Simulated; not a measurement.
# Hf3Ni3Sn3, PBE: a self-consistent calculation at fixed positions

Program: an electronic-structure code (development build), plane waves with its own PAW datasets. The cell is a slab in vacuum. It was generated, and needn't be a real material.

## Input

Lengths are in Å, energies in eV and positions fractional. Keys for the starting density, mixing and convergence are left out.

```yaml
crystal:
  lattice:
    - [4.202604, 0.0, 0.0]
    - [2.13856, -3.628542, 0.0]
    - [0.0, 0.0, 19.827259]
  atoms:
    - { symbol: Hf, position: [0.088053, 0.083678, 0.047277] }
    - { symbol: Hf, position: [0.405096, 0.443998, 0.210916] }
    - { symbol: Hf, position: [0.784626, 0.771674, 0.3898] }
    - { symbol: Ni, position: [0.738703, 0.772001, 0.127836] }
    - { symbol: Ni, position: [0.108859, 0.101602, 0.301793] }
    - { symbol: Ni, position: [0.438561, 0.484755, 0.471875] }
    - { symbol: Sn, position: [0.4273, 0.410986, 0.09037] }
    - { symbol: Sn, position: [0.763257, 0.760369, 0.252818] }
    - { symbol: Sn, position: [0.089551, 0.121865, 0.432727] }
kpoints:
  mp_grid: { grid: [5, 5, 1], shift: [0.5, 0.5, 0.0] }
magnetization:
  spin_polarized: false
scf:
  occupations: { method: fermi_dirac }
  lower_state_search: "off"
hamiltonian:
  pseudopotentials: { kind: paw }
  xc: pbe
basis:
  ecutwfc: 420
```

## Result

- Free energy: -82748.4480 eV per cell, -9194.2720 eV per atom (its zero depends on the PAW datasets)
- Energy extrapolated to zero smearing: -82748.3249 eV per cell
- Valence electrons: 174
- k-points at the start of the run: 13
- Spin: not polarised

Electrons near each atom are the smooth valence density's integral over a sphere (radii in Å: Hf 1.40, Ni 1.38, Sn 1.40). The spheres may overlap, only waves up to 11 Å⁻¹ are summed, and the values aren't ionic charges.

| Atom | Electrons |
|---|---|
| Hf 1 | 24.10 |
| Hf 2 | 24.43 |
| Hf 3 | 24.23 |
| Ni 4 | 18.01 |
| Ni 5 | 17.78 |
| Ni 6 | 17.59 |
| Sn 7 | 13.20 |
| Sn 8 | 13.08 |
| Sn 9 | 12.96 |

Long-wave Fourier components of the smooth valence density, as its integral over the cell times exp(-iG·r), in electrons:

| h k l | d, Å | Re | Im |
|---|---|---|---|
| 0 0 1 | 19.827 | -1.09 | -109 |
| 0 0 2 | 9.914 | 6.21 | -3.70 |
| 0 0 3 | 6.609 | -7.45 | -43.6 |
| 0 0 4 | 4.957 | 2.84 | 3.68 |
| 0 0 5 | 3.966 | 0.04 | -41.5 |
| 1 1 0 | 3.653 | 2.04 | -0.69 |
| 0 1 0 | 3.628 | -0.32 | 5.19 |
| 1 0 0 | 3.621 | 1.54 | -2.01 |
| 1 1 1 | 3.592 | 8.29 | 4.67 |
| 1 1 -1 | 3.592 | -1.38 | -12.3 |
| 0 1 1 | 3.569 | 17.3 | -7.78 |
| 0 1 -1 | 3.569 | -0.34 | -11.5 |
| 1 0 1 | 3.562 | 7.37 | -6.35 |
| 1 0 -1 | 3.562 | -1.26 | -8.05 |

This state isn't known to be the ground state.
